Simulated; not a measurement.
# Fe7Al4B8, RPBE: a self-consistent calculation at fixed positions

Program: an electronic-structure code (development build), plane waves with its own PAW datasets. The cell is a crystal's, with a point defect. It was generated, and needn't be a real material.

## Input

Lengths are in Å, energies in eV and positions fractional. Keys for the starting density, mixing and convergence are left out.

```yaml
crystal:
  lattice:
    - [5.778987, -3.8e-05, -0.010394]
    - [1.444783, -5.440831, 0.020466]
    - [2.899655, 0.023939, -5.639612]
  atoms:
    - { symbol: Fe, position: [0.070635, 0.710557, 0.020773] }
    - { symbol: Fe, position: [0.568414, 0.716717, 0.995933] }
    - { symbol: Fe, position: [0.326665, 0.700786, 0.485138] }
    - { symbol: Fe, position: [0.823304, 0.701781, 0.515874] }
    - { symbol: Fe, position: [0.429224, 0.289328, 0.989834] }
    - { symbol: Fe, position: [0.942785, 0.277469, 0.008657] }
    - { symbol: Fe, position: [0.689665, 0.269753, 0.505147] }
    - { symbol: Al, position: [0.114982, 0.001888, 0.271851] }
    - { symbol: Al, position: [0.639795, 0.989443, 0.247887] }
    - { symbol: Al, position: [0.40293, 0.006017, 0.718228] }
    - { symbol: Al, position: [0.879844, 0.98948, 0.750573] }
    - { symbol: B, position: [0.228496, 0.597864, 0.255715] }
    - { symbol: B, position: [0.694569, 0.599368, 0.263306] }
    - { symbol: B, position: [0.495896, 0.593837, 0.739249] }
    - { symbol: B, position: [0.952586, 0.598268, 0.761305] }
    - { symbol: B, position: [0.012235, 0.430394, 0.27159] }
    - { symbol: B, position: [0.519737, 0.406464, 0.264035] }
    - { symbol: B, position: [0.266788, 0.415238, 0.744846] }
    - { symbol: B, position: [0.779414, 0.400555, 0.759699] }
kpoints:
  mp_grid: { grid: [4, 4, 3], shift: [0.5, 0.5, 0.0] }
magnetization:
  spin_polarized: false
scf:
  occupations: { method: fermi_dirac }
  lower_state_search: "off"
hamiltonian:
  pseudopotentials: { kind: paw }
  xc: rpbe
basis:
  ecutwfc: 420
```

## Result

- Free energy: -34818.4536 eV per cell, -1832.5502 eV per atom (its zero depends on the PAW datasets)
- Energy extrapolated to zero smearing: -34818.1789 eV per cell
- Valence electrons: 148
- k-points at the start of the run: 24
- Spin: not polarised

Electrons near each atom are the smooth valence density's integral over a sphere (radii in Å: Fe 1.40, Al 1.40, B 1.15). The spheres may overlap, only waves up to 11 Å⁻¹ are summed, and the values aren't ionic charges.

| Atom | Electrons |
|---|---|
| Fe 1 | 16.44 |
| Fe 2 | 16.61 |
| Fe 3 | 16.83 |
| Fe 4 | 16.84 |
| Fe 5 | 16.38 |
| Fe 6 | 16.34 |
| Fe 7 | 16.58 |
| Al 8 | 2.66 |
| Al 9 | 2.71 |
| Al 10 | 2.66 |
| Al 11 | 2.72 |
| B 12 | 3.53 |
| B 13 | 3.55 |
| B 14 | 3.42 |
| B 15 | 3.49 |
| B 16 | 3.33 |
| B 17 | 3.37 |
| B 18 | 3.22 |
| B 19 | 3.39 |

Long-wave Fourier components of the smooth valence density, as its integral over the cell times exp(-iG·r), in electrons:

| h k l | d, Å | Re | Im |
|---|---|---|---|
| 0 0 1 | 5.634 | 13.0 | -0.82 |
| 0 1 0 | 5.441 | -31.2 | 13.7 |
| 1 0 1 | 5.016 | 2.35 | -16.0 |
| 1 0 0 | 4.993 | -5.39 | 12.8 |
| 1 1 0 | 4.199 | 12.4 | 3.19 |
| 1 1 1 | 4.192 | -13.1 | -6.56 |
| 0 1 -1 | 3.930 | -3.81 | -12.2 |
| 0 1 1 | 3.897 | 0.43 | -11.6 |
| 1 -1 1 | 3.331 | 13.2 | 10.4 |
| 1 -1 0 | 3.314 | -9.04 | -4.02 |
| 1 0 2 | 3.125 | -0.50 | 2.72 |
| 1 0 -1 | 3.109 | 8.10 | -9.99 |
| 1 1 -1 | 2.892 | -11.5 | 0.29 |
| 1 1 2 | 2.885 | 12.3 | 4.69 |

This state isn't known to be the ground state.
